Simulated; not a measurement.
# Br8Pd2Li2, PBE: a self-consistent calculation at fixed positions

Program: an electronic-structure code (development build), plane waves with its own PAW datasets. The cell is a known structure type with other elements put in, then strained and with its atoms displaced. It was generated, and needn't be a real material.

## Input

Lengths are in Å, energies in eV and positions fractional. Keys for the starting density, mixing and convergence are left out.

```yaml
crystal:
  lattice:
    - [10.571083, -0.11913, 5.604555]
    - [-0.046664, 4.062944, 0.002544]
    - [-3.484632, 0.043447, 5.692787]
  atoms:
    - { symbol: Br, position: [0.13515, 0.949559, 0.278133] }
    - { symbol: Br, position: [0.381075, 0.458305, 0.200684] }
    - { symbol: Br, position: [0.868217, 0.016126, 0.70921] }
    - { symbol: Br, position: [0.637111, 0.484557, 0.841323] }
    - { symbol: Pd, position: [0.003466, 0.021108, 0.975697] }
    - { symbol: Pd, position: [0.481393, 0.540567, 0.477442] }
    - { symbol: Br, position: [0.151017, 0.340664, 0.866063] }
    - { symbol: Br, position: [0.353431, 0.869815, 0.673435] }
    - { symbol: Br, position: [0.865919, 0.6825, 0.156812] }
    - { symbol: Br, position: [0.619212, 0.150059, 0.34572] }
    - { symbol: Li, position: [0.98503, 0.477268, 0.513605] }
    - { symbol: Li, position: [0.500015, 0.018846, 0.032172] }
kpoints:
  mp_grid: { grid: [2, 5, 3], shift: [0.5, 0.0, 0.5] }
magnetization:
  spin_polarized: false
scf:
  occupations: { method: fermi_dirac }
  lower_state_search: "off"
hamiltonian:
  pseudopotentials: { kind: paw }
  xc: pbe
basis:
  ecutwfc: 420
```

## Result

- Free energy: -36626.4067 eV per cell, -3052.2006 eV per atom (its zero depends on the PAW datasets)
- Energy extrapolated to zero smearing: -36626.2146 eV per cell
- Valence electrons: 98
- k-points at the start of the run: 15
- Spin: not polarised

Electrons near each atom are the smooth valence density's integral over a sphere (radii in Å: Br 1.40, Pd 1.40, Li 1.40). The spheres may overlap, only waves up to 11 Å⁻¹ are summed, and the values aren't ionic charges.

| Atom | Electrons |
|---|---|
| Br 1 | 6.01 |
| Br 2 | 6.30 |
| Br 3 | 6.14 |
| Br 4 | 5.93 |
| Pd 5 | 17.38 |
| Pd 6 | 17.30 |
| Br 7 | 6.09 |
| Br 8 | 5.99 |
| Br 9 | 6.01 |
| Br 10 | 6.01 |
| Li 11 | 2.34 |
| Li 12 | 2.54 |

Long-wave Fourier components of the smooth valence density, as its integral over the cell times exp(-iG·r), in electrons:

| h k l | d, Å | Re | Im |
|---|---|---|---|
| 1 0 0 | 11.941 | -0.81 | -2.89 |
| 0 0 1 | 6.662 | 3.55 | -0.99 |
| 1 0 -1 | 5.976 | 31.4 | -4.47 |
| 2 0 0 | 5.970 | 30.9 | 3.50 |
| 1 0 1 | 5.671 | 27.7 | 7.11 |
| 2 0 -1 | 4.589 | 0.32 | -2.86 |
| 2 0 1 | 4.316 | -1.35 | -8.41 |
| 0 1 0 | 4.062 | 1.69 | 0.44 |
| 3 0 0 | 3.980 | -0.87 | -2.92 |
| 1 -1 0 | 3.868 | 27.1 | 3.17 |
| 1 1 0 | 3.824 | 27.5 | -1.88 |
| 3 0 -1 | 3.513 | 20.6 | -3.48 |
| 0 1 1 | 3.487 | 21.4 | -1.40 |
| 0 1 -1 | 3.450 | 17.7 | -8.84 |

This state isn't known to be the ground state.
